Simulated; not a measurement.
# F4Te, PBE0: a self-consistent calculation at fixed positions

Program: an electronic-structure code (development build), plane waves with its own PAW datasets. The cell is a crystal's, with a point defect. It was generated, and needn't be a real material.

## Input

Lengths are in Å, energies in eV and positions fractional. Keys for the starting density, mixing and convergence are left out.

```yaml
crystal:
  lattice:
    - [3.377712, 2.016172, -0.075249]
    - [3.361069, -1.988265, -0.031953]
    - [0.141897, 0.096097, -8.895823]
  atoms:
    - { symbol: F, position: [0.609724, 0.955313, 0.893212] }
    - { symbol: F, position: [0.042751, 0.413815, 0.605098] }
    - { symbol: F, position: [0.400717, 0.012382, 0.100197] }
    - { symbol: F, position: [0.978993, 0.579657, 0.402363] }
    - { symbol: Te, position: [0.648711, 0.314549, 0.256804] }
kpoints:
  mp_grid: { grid: [3, 4, 1], shift: [0, 0, 0] }
magnetization:
  spin_polarized: false
scf:
  occupations: { method: methfessel_paxton, width: 0.018 }
hamiltonian:
  pseudopotentials: { kind: paw }
  xc: pbe0
basis:
  ecutwfc: 420
```

## Result

The hybrid ran on the mesh above. Its free energy and density were then corrected to a 5×5×2 mesh, by adding the change that a PBE run showed between the two meshes.

- Free energy: -10202.6331 eV per cell, -2040.5266 eV per atom (its zero depends on the PAW datasets)
- Valence electrons: 44
- k-points at the start of the run: 7
- Spin: not polarised

Electrons near each atom are the smooth valence density's integral over a sphere (radii in Å: F 0.96, Te 1.40). The spheres may overlap, only waves up to 11 Å⁻¹ are summed, and the values aren't ionic charges.

| Atom | Electrons |
|---|---|
| F 1 | 6.38 |
| F 2 | 6.39 |
| F 3 | 6.53 |
| F 4 | 6.53 |
| Te 5 | 13.45 |

Long-wave Fourier components of the smooth valence density, as the integral over the cell of the density times exp(-iG·r), in electrons:

| h k l | d, Å | Re | Im |
|---|---|---|---|
| 0 0 1 | 8.891 | -0.70 | -13.8 |
| 0 0 2 | 4.446 | -4.86 | 0.98 |
| 1 0 0 | 3.454 | -3.90 | 7.67 |
| 0 1 0 | 3.430 | -2.67 | -8.30 |
| 1 1 0 | 3.368 | -11.0 | 2.10 |
| 1 0 1 | 3.258 | -10.5 | 6.22 |
| 0 1 -1 | 3.202 | 23.2 | -2.39 |
| 0 1 1 | 3.198 | 9.69 | 5.00 |
| 1 1 1 | 3.183 | 1.43 | -11.2 |
| 1 0 -1 | 3.182 | -20.3 | -5.39 |
| 1 1 -1 | 3.117 | -0.95 | 8.57 |
| 0 0 3 | 2.964 | 0.78 | 8.83 |
| 1 0 2 | 2.774 | -2.68 | -7.39 |
| 1 1 2 | 2.727 | -21.3 | -1.42 |

This state isn't known to be the ground state.
